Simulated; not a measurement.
# La3Mg3Ge9, BLYP: a self-consistent calculation at fixed positions

Program: an electronic-structure code (development build), plane waves with its own PAW datasets. The cell is a slab in vacuum. It was generated, and needn't be a real material.

## Input

Lengths are in Å, energies in eV and positions fractional. Keys for the starting density, mixing and convergence are left out.

```yaml
crystal:
  lattice:
    - [5.919778, 0.0, 0.0]
    - [1.650527, 4.07929, 0.0]
    - [0.0, 0.0, 28.16821123]
  atoms:
    - { symbol: La, position: [0.154689, 0.924252, 0.34929577] }
    - { symbol: La, position: [0.456872, 0.772373, 0.4960444] }
    - { symbol: La, position: [0.775204, 0.606919, 0.63696936] }
    - { symbol: Mg, position: [0.708715, 0.638787, 0.3017586] }
    - { symbol: Mg, position: [0.033162, 0.471336, 0.4428755] }
    - { symbol: Mg, position: [0.334118, 0.326612, 0.58984583] }
    - { symbol: Ge, position: [0.41474, 0.277849, 0.41049714] }
    - { symbol: Ge, position: [0.73271, 0.121388, 0.55385408] }
    - { symbol: Ge, position: [0.030672, 0.962371, 0.6982414] }
    - { symbol: Ge, position: [0.709349, 0.638664, 0.38460457] }
    - { symbol: Ge, position: [0.019232, 0.481213, 0.53050286] }
    - { symbol: Ge, position: [0.345437, 0.30753, 0.67544368] }
    - { symbol: Ge, position: [0.552511, 0.231379, 0.31505603] }
    - { symbol: Ge, position: [0.872433, 0.056707, 0.45803728] }
    - { symbol: Ge, position: [0.199851, 0.873344, 0.60169999] }
kpoints:
  mp_grid: { grid: [4, 5, 1], shift: [0.5, 0.5, 0.0] }
magnetization:
  spin_polarized: false
scf:
  occupations: { method: fermi_dirac }
  lower_state_search: "off"
hamiltonian:
  pseudopotentials: { kind: paw }
  xc: blyp
efield:
  axis: 3
  dipole_correction: true
  amplitude: 0.208
basis:
  ecutwfc: 420
```

## Result

- Free energy: -63332.4137 eV per cell, -4222.1609 eV per atom (its zero depends on the PAW datasets)
- Energy extrapolated to zero smearing: -63332.2707 eV per cell
- Valence electrons: 189
- k-points at the start of the run: 10
- Spin: not polarised

Electrons near each atom are the smooth valence density's integral over a sphere (radii in Å: La 1.40, Mg 1.40, Ge 1.40). The spheres may overlap, only waves up to 11 Å⁻¹ are summed, and the values aren't ionic charges.

| Atom | Electrons |
|---|---|
| La 1 | 8.25 |
| La 2 | 8.29 |
| La 3 | 8.28 |
| Mg 4 | 9.33 |
| Mg 5 | 9.67 |
| Mg 6 | 9.75 |
| Ge 7 | 13.05 |
| Ge 8 | 13.02 |
| Ge 9 | 12.63 |
| Ge 10 | 13.08 |
| Ge 11 | 13.08 |
| Ge 12 | 12.81 |
| Ge 13 | 13.04 |
| Ge 14 | 13.07 |
| Ge 15 | 13.11 |

Long-wave Fourier components of the smooth valence density, as its integral over the cell times exp(-iG·r), in electrons:

| h k l | d, Å | Re | Im |
|---|---|---|---|
| 0 0 1 | 28.168 | -135 | -0.36 |
| 0 0 2 | 14.084 | 27.7 | 0.35 |
| 0 0 3 | 9.389 | 35.2 | 0.21 |
| 0 0 4 | 7.042 | -23.1 | -1.23 |
| 0 0 5 | 5.634 | -9.13 | 2.22 |
| 1 0 0 | 5.488 | 2.87 | 3.13 |
| 1 0 1 | 5.386 | 19.1 | 17.0 |
| 1 0 -1 | 5.386 | -31.6 | -22.7 |
| 1 0 2 | 5.113 | -10.4 | -11.1 |
| 1 0 -2 | 5.113 | 37.9 | 18.8 |
| 1 0 3 | 4.738 | -16.8 | -14.6 |
| 1 0 -3 | 4.738 | -21.2 | -1.52 |
| 0 0 6 | 4.695 | 5.28 | -2.65 |
| 1 0 4 | 4.329 | 29.3 | 28.6 |

This state isn't known to be the ground state.
